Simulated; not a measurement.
# Sn4F10C2, r2SCAN: a self-consistent calculation at fixed positions

Program: an electronic-structure code (development build), plane waves with its own PAW datasets. The cell is a known structure type with other elements put in, then strained and with its atoms displaced. It was generated, and needn't be a real material.

## Input

Lengths are in Å, energies in eV and positions fractional. Keys for the starting density, mixing and convergence are left out.

```yaml
crystal:
  lattice:
    - [4.539963, 3.179932, 0.025443]
    - [4.512424, -3.141958, -0.027276]
    - [-0.858763, -3.223711, -7.228554]
  atoms:
    - { symbol: Sn, position: [0.697683, 0.031754, 0.661448] }
    - { symbol: Sn, position: [0.313183, 0.974022, 0.324469] }
    - { symbol: Sn, position: [0.00528, 0.491032, 0.509333] }
    - { symbol: Sn, position: [0.518399, 0.500055, 0.999918] }
    - { symbol: F, position: [0.779039, 0.270426, 0.510884] }
    - { symbol: F, position: [0.199045, 0.718732, 0.497562] }
    - { symbol: F, position: [0.141318, 0.417562, 0.748569] }
    - { symbol: F, position: [0.858741, 0.596042, 0.265931] }
    - { symbol: F, position: [0.102748, 0.878701, 0.795195] }
    - { symbol: F, position: [0.306955, 0.718514, 0.197544] }
    - { symbol: F, position: [0.929461, 0.124777, 0.201298] }
    - { symbol: F, position: [0.676383, 0.302513, 0.791692] }
    - { symbol: F, position: [0.64004, 0.813852, 0.853124] }
    - { symbol: F, position: [0.3493, 0.187566, 0.172439] }
    - { symbol: C, position: [0.685342, 0.790746, 0.503036] }
    - { symbol: C, position: [0.303715, 0.206556, 0.491088] }
kpoints:
  mp_grid: { grid: [4, 4, 3], shift: [0.0, 0.0, 0.0] }
magnetization:
  spin_polarized: false
scf:
  occupations: { method: tetrahedron }
  lower_state_search: "off"
hamiltonian:
  pseudopotentials: { kind: paw }
  xc: r2scan
basis:
  ecutwfc: 500
```

## Result

- Free energy: -32741.8716 eV per cell, -2046.3670 eV per atom (its zero depends on the PAW datasets)
- Valence electrons: 134
- k-points at the start of the run: 26
- Spin: not polarised

Electrons near each atom are the smooth valence density's integral over a sphere (radii in Å: Sn 1.40, F 0.96, C 1.06). The spheres may overlap, only waves up to 11 Å⁻¹ are summed, and the values aren't ionic charges.

| Atom | Electrons |
|---|---|
| Sn 1 | 13.49 |
| Sn 2 | 14.48 |
| Sn 3 | 14.34 |
| Sn 4 | 11.82 |
| F 5 | 6.86 |
| F 6 | 6.82 |
| F 7 | 6.88 |
| F 8 | 6.87 |
| F 9 | 6.79 |
| F 10 | 6.82 |
| F 11 | 6.84 |
| F 12 | 6.79 |
| F 13 | 6.77 |
| F 14 | 6.97 |
| C 15 | 4.11 |
| C 16 | 4.06 |

Long-wave Fourier components of the smooth valence density, as its integral over the cell times exp(-iG·r), in electrons:

| h k l | d, Å | Re | Im |
|---|---|---|---|
| 0 0 1 | 7.202 | -18.4 | 0.04 |
| 1 0 -1 | 5.011 | 0.49 | -0.34 |
| 0 1 0 | 4.938 | -0.60 | -0.42 |
| 0 1 1 | 4.774 | -1.31 | -0.64 |
| 1 0 0 | 4.759 | -0.73 | -0.41 |
| 1 1 0 | 4.495 | 1.80 | -1.69 |
| 1 1 -1 | 4.030 | 39.6 | -5.40 |
| 1 0 -2 | 3.674 | -8.65 | 6.46 |
| 1 1 1 | 3.629 | -4.88 | -1.31 |
| 0 1 -1 | 3.610 | -7.17 | 3.66 |
| 0 0 2 | 3.601 | -10.1 | -1.33 |
| 0 1 2 | 3.424 | -35.4 | 0.47 |
| 1 0 1 | 3.390 | -36.1 | 0.02 |
| 1 -1 -1 | 3.160 | 44.0 | 0.92 |

This state isn't known to be the ground state.
